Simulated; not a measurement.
# Mn2VGa, a composed functional: a self-consistent calculation at fixed positions

Program: an electronic-structure code (development build), plane waves with its own PAW datasets. The cell is strained, with displaced atoms. It was generated, and needn't be a real material.

## Input

Lengths are in Å, energies in eV and positions fractional. Keys for the starting density, mixing and convergence are left out.

```yaml
crystal:
  lattice:
    - [-0.001658, 3.040419, 3.051961]
    - [3.030862, 0.000806, 3.049497]
    - [3.028726, 3.035819, 0.002943]
  atoms:
    - { symbol: Mn, position: [0.24577, 0.277528, 0.233284], spin: 4.5 }
    - { symbol: Mn, position: [0.71888, 0.82145, 0.733082], spin: -4.5 }
    - { symbol: V, position: [0.466192, 0.515701, 0.487598], spin: 2.0 }
    - { symbol: Ga, position: [0.015958, 0.001835, 0.940606] }
kpoints:
  mp_grid: { grid: [5, 5, 5], shift: [0, 0, 0] }
magnetization:
  spin_polarized: true
scf:
  occupations: { method: fermi_dirac }
hamiltonian:
  pseudopotentials: { kind: paw }
  xc:
    exchange: pbe
    correlation: pbe
    exx: { coeff: 0.457, omega: 0.227 }
basis:
  ecutwfc: 420
```

## Result

- Free energy: -14491.3677 eV per cell, -3622.8419 eV per atom (its zero depends on the PAW datasets)
- Energy extrapolated to zero smearing: -14491.3555 eV per cell
- Valence electrons: 56
- k-points at the start of the run: 63
- Spin: collinear
- Total spin moment of the cell: about -5.3 μB

Electrons near each atom are the smooth valence density's integral over a sphere (radii in Å: Mn 1.40, V 1.40, Ga 1.40). The spheres may overlap, only waves up to 11 Å⁻¹ are summed, and the values aren't ionic charges. The spin moments are the program's own, from other spheres that don't overlap.

| Atom | Electrons | Spin moment, μB |
|---|---|---|
| Mn 1 | 14.47 | -4.05 |
| Mn 2 | 14.48 | -4.00 |
| V 3 | 12.34 | 2.42 |
| Ga 4 | 12.46 | 0.03 |

Long-wave Fourier components of the smooth valence density, as the integral over the cell of the density times exp(-iG·r), in electrons:

| h k l | d, Å | Re | Im |
|---|---|---|---|
| 1 0 0 | 3.513 | -1.13 | -3.16 |
| 1 1 1 | 3.510 | -0.74 | 0.88 |
| 0 1 0 | 3.509 | 3.64 | -0.17 |
| 0 0 1 | 3.506 | -0.05 | 2.89 |
| 1 1 0 | 3.049 | -2.91 | 4.13 |
| 1 0 1 | 3.038 | -3.38 | 0.43 |
| 0 1 1 | 3.031 | -3.21 | 7.35 |
| 2 1 1 | 2.154 | 29.0 | 3.88 |
| 0 1 -1 | 2.150 | 27.4 | -10.3 |
| 1 2 1 | 2.150 | 27.7 | -3.84 |
| 1 0 -1 | 2.149 | 28.6 | -2.42 |
| 1 -1 0 | 2.147 | 27.4 | 7.65 |
| 1 1 2 | 2.144 | 27.8 | 6.15 |
| 2 1 0 | 1.838 | 1.85 | -3.06 |

This state isn't known to be the ground state.
